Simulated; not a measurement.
# La3Mg3Tl3, r2SCAN: a self-consistent calculation at fixed positions

Program: an electronic-structure code (development build), plane waves with its own PAW datasets. The cell is a known structure type with other elements put in, at an estimated volume, with no exact symmetry. It was generated, and needn't be a real material.

## Input

Lengths are in Å, energies in eV and positions fractional. Keys for the starting density, mixing and convergence are left out.

```yaml
crystal:
  lattice:
    - [7.88015765, -0.00811668, -0.02356427]
    - [-3.94710847, 6.82281196, 0.04506202]
    - [-0.01441184, 0.02350252, 4.77536057]
  atoms:
    - { symbol: La, position: [0.421898, 0.998772, 0.991247] }
    - { symbol: La, position: [0.579172, 0.573611, 0.004732] }
    - { symbol: La, position: [0.99752, 0.418884, 0.995149] }
    - { symbol: Mg, position: [0.761031, 0.002112, 0.500741] }
    - { symbol: Mg, position: [0.24003, 0.244827, 0.495564] }
    - { symbol: Mg, position: [0.003729, 0.756792, 0.500065] }
    - { symbol: Tl, position: [0.004969, 0.002782, 0.003794] }
    - { symbol: Tl, position: [0.665664, 0.334763, 0.516516] }
    - { symbol: Tl, position: [0.330976, 0.675425, 0.505718] }
kpoints:
  mp_grid: { grid: [3, 3, 4], shift: [0.5, 0.5, 0.5] }
magnetization:
  spin_polarized: false
scf:
  occupations: { method: cold, width: 0.2961 }
  lower_state_search: "off"
hamiltonian:
  pseudopotentials: { kind: paw }
  xc: r2scan
basis:
  ecutwfc: 500
```

## Result

- Free energy: -58953.2732 eV per cell, -6550.3637 eV per atom (its zero depends on the PAW datasets)
- Energy extrapolated to zero smearing: -58953.3071 eV per cell
- Valence electrons: 102
- k-points at the start of the run: 18
- Spin: not polarised

Electrons near each atom are the smooth valence density's integral over a sphere (radii in Å: La 1.40, Mg 1.40, Tl 1.40). The spheres may overlap, only waves up to 11 Å⁻¹ are summed, and the values aren't ionic charges.

| Atom | Electrons |
|---|---|
| La 1 | 8.15 |
| La 2 | 8.14 |
| La 3 | 8.15 |
| Mg 4 | 8.85 |
| Mg 5 | 8.86 |
| Mg 6 | 8.86 |
| Tl 7 | 11.46 |
| Tl 8 | 11.51 |
| Tl 9 | 11.50 |

Long-wave Fourier components of the smooth valence density, as its integral over the cell times exp(-iG·r), in electrons:

| h k l | d, Å | Re | Im |
|---|---|---|---|
| 1 -1 0 | 6.829 | 2.51 | -0.62 |
| 0 1 0 | 6.819 | 3.50 | -0.27 |
| 1 0 0 | 6.817 | 3.69 | -0.51 |
| 0 0 1 | 4.775 | -14.3 | 1.37 |
| 1 -2 0 | 3.941 | 11.9 | 6.75 |
| 2 -1 0 | 3.940 | 12.8 | -3.85 |
| 1 1 0 | 3.934 | 13.4 | 3.81 |
| 1 -1 -1 | 3.932 | 4.67 | 1.54 |
| 0 1 1 | 3.929 | 4.92 | -1.03 |
| 1 0 -1 | 3.912 | 4.89 | 0.95 |
| 1 0 1 | 3.910 | 3.78 | -0.63 |
| 1 -1 1 | 3.895 | 5.75 | -1.80 |
| 0 1 -1 | 3.893 | 3.98 | -0.08 |
| 2 -2 0 | 3.414 | 3.41 | -0.22 |

This state isn't known to be the ground state.
